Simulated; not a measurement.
# Pd8Se8, PBE: a self-consistent calculation at fixed positions

Program: an electronic-structure code (development build), plane waves with its own PAW datasets. The cell is disordered. It was generated, and needn't be a real material.

## Input

Lengths are in Å, energies in eV and positions fractional. Keys for the starting density, mixing and convergence are left out.

```yaml
crystal:
  lattice:
    - [7.254919, 0.606333, 0.171858]
    - [-0.881521, 6.847094, 0.463285]
    - [-1.313709, -0.715621, 7.38504]
  atoms:
    - { symbol: Pd, position: [0.634754, 0.321284, 0.673304] }
    - { symbol: Pd, position: [0.639374, 0.880976, 0.663806] }
    - { symbol: Pd, position: [0.642824, 0.112725, 0.015472] }
    - { symbol: Pd, position: [0.939128, 0.117388, 0.520162] }
    - { symbol: Se, position: [0.004688, 0.347925, 0.167653] }
    - { symbol: Se, position: [0.162445, 0.377534, 0.843751] }
    - { symbol: Se, position: [0.310805, 0.042905, 0.751151] }
    - { symbol: Se, position: [0.690832, 0.841244, 0.295863] }
    - { symbol: Pd, position: [0.34291, 0.741947, 0.022664] }
    - { symbol: Pd, position: [0.466541, 0.392218, 0.240159] }
    - { symbol: Pd, position: [0.02759, 0.737447, 0.705132] }
    - { symbol: Pd, position: [0.769936, 0.632036, 0.980757] }
    - { symbol: Se, position: [0.280421, 0.063201, 0.3799] }
    - { symbol: Se, position: [0.018802, 0.032571, 0.961438] }
    - { symbol: Se, position: [0.834186, 0.50404, 0.421644] }
    - { symbol: Se, position: [0.343643, 0.586371, 0.575917] }
kpoints:
  mp_grid: { grid: [3, 3, 3], shift: [0.0, 0.5, 0.5] }
magnetization:
  spin_polarized: false
scf:
  occupations: { method: fermi_dirac }
  lower_state_search: "off"
hamiltonian:
  pseudopotentials: { kind: paw }
  xc: pbe
basis:
  ecutwfc: 420
```

## Result

- Free energy: -99529.2363 eV per cell, -6220.5773 eV per atom (its zero depends on the PAW datasets)
- Energy extrapolated to zero smearing: -99528.9889 eV per cell
- Valence electrons: 272
- k-points at the start of the run: 14
- Spin: not polarised

Electrons near each atom are the smooth valence density's integral over a sphere (radii in Å: Pd 1.40, Se 1.40). The spheres may overlap, only waves up to 11 Å⁻¹ are summed, and the values aren't ionic charges.

| Atom | Electrons |
|---|---|
| Pd 1 | 16.89 |
| Pd 2 | 16.93 |
| Pd 3 | 16.92 |
| Pd 4 | 16.94 |
| Se 5 | 14.70 |
| Se 6 | 14.69 |
| Se 7 | 14.72 |
| Se 8 | 14.70 |
| Pd 9 | 16.89 |
| Pd 10 | 16.87 |
| Pd 11 | 16.99 |
| Pd 12 | 16.87 |
| Se 13 | 14.63 |
| Se 14 | 14.72 |
| Se 15 | 14.74 |
| Se 16 | 14.65 |

Long-wave Fourier components of the smooth valence density, as the integral over the cell of the density times exp(-iG·r), in electrons:

| h k l | d, Å | Re | Im |
|---|---|---|---|
| 0 0 1 | 7.439 | 1.95 | 21.7 |
| 1 0 0 | 7.183 | -0.86 | 11.8 |
| 0 1 0 | 6.912 | 7.28 | -5.15 |
| 1 0 -1 | 5.634 | -9.87 | -13.1 |
| 0 1 -1 | 5.097 | 14.0 | -10.6 |
| 1 -1 0 | 5.095 | 6.28 | 5.29 |
| 0 1 1 | 5.031 | -11.8 | 17.2 |
| 1 1 0 | 4.873 | -6.25 | -10.4 |
| 1 0 1 | 4.800 | 14.4 | 3.54 |
| 1 -1 -1 | 4.421 | -16.2 | 19.1 |
| 1 1 -1 | 4.315 | 13.0 | -5.66 |
| 1 -1 1 | 4.015 | 1.85 | -3.44 |
| 1 1 1 | 3.874 | -23.2 | 9.74 |
| 0 0 2 | 3.720 | 5.53 | -12.5 |

This state isn't known to be the ground state.
